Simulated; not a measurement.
# Ho2Ir4, PBE: a self-consistent calculation at fixed positions

Program: an electronic-structure code (development build), plane waves with its own PAW datasets. The cell is strained, with displaced atoms. It was generated, and needn't be a real material.

## Input

Lengths are in Å, energies in eV and positions fractional. Keys for the starting density, mixing and convergence are left out.

```yaml
crystal:
  lattice:
    - [-0.12039, 3.679451, 3.752691]
    - [3.644974, -0.13054, 3.76284]
    - [3.549036, 3.593663, -0.034602]
  atoms:
    - { symbol: Ho, position: [0.023323, 0.993054, 0.991999], spin: 4.0 }
    - { symbol: Ho, position: [0.268754, 0.229534, 0.240587], spin: 4.0 }
    - { symbol: Ir, position: [0.560443, 0.577291, 0.696165], spin: 1.0 }
    - { symbol: Ir, position: [0.156427, 0.653133, 0.631035], spin: 1.0 }
    - { symbol: Ir, position: [0.633718, 0.645938, 0.073211], spin: 1.0 }
    - { symbol: Ir, position: [0.55782, 0.110348, 0.700449], spin: 1.0 }
kpoints:
  mp_grid: { grid: [4, 4, 4], shift: [0.0, 0.0, 0.5] }
magnetization:
  spin_polarized: true
scf:
  occupations: { method: fermi_dirac, width: 0.0248 }
hamiltonian:
  pseudopotentials: { kind: paw }
  xc: pbe
basis:
  ecutwfc: 420
```

## Result

- Free energy: -70378.6254 eV per cell, -11729.7709 eV per atom (its zero depends on the PAW datasets)
- Energy extrapolated to zero smearing: -70378.6176 eV per cell
- Valence electrons: 110
- k-points at the start of the run: 32
- Spin: collinear
- Total spin moment of the cell: about 7.4 μB

Electrons near each atom are the smooth valence density's integral over a sphere (radii in Å: Ho 1.40, Ir 1.40). The spheres may overlap, only waves up to 11 Å⁻¹ are summed, and the values aren't ionic charges. The spin moments are the program's own, from other spheres that don't overlap.

| Atom | Electrons | Spin moment, μB |
|---|---|---|
| Ho 1 | 19.19 | 3.64 |
| Ho 2 | 19.22 | 3.65 |
| Ir 3 | 16.91 | 0.01 |
| Ir 4 | 16.67 | 0.01 |
| Ir 5 | 16.56 | 0.00 |
| Ir 6 | 16.59 | 0.03 |

Long-wave Fourier components of the smooth valence density, as its integral over the cell times exp(-iG·r), in electrons:

| h k l | d, Å | Re | Im |
|---|---|---|---|
| 0 1 0 | 4.376 | 1.86 | 3.04 |
| 1 0 0 | 4.361 | -11.3 | -10.6 |
| 0 0 1 | 4.224 | 11.9 | 12.5 |
| 1 1 1 | 4.172 | -6.68 | 2.18 |
| 1 1 0 | 3.775 | 3.95 | -1.07 |
| 1 0 1 | 3.697 | -1.56 | -1.31 |
| 0 1 1 | 3.652 | -1.90 | -2.07 |
| 1 -1 0 | 2.678 | 24.5 | -6.51 |
| 0 1 -1 | 2.658 | 24.4 | 4.62 |
| 1 0 -1 | 2.634 | 18.4 | 13.2 |
| 2 1 1 | 2.625 | 26.5 | 1.18 |
| 1 2 1 | 2.616 | 23.9 | -8.08 |
| 1 1 2 | 2.525 | 22.8 | -7.67 |
| 1 2 0 | 2.281 | 8.41 | 25.5 |

This state isn't known to be the ground state. An open f shell has many self-consistent states, and a run often ends in a higher one.
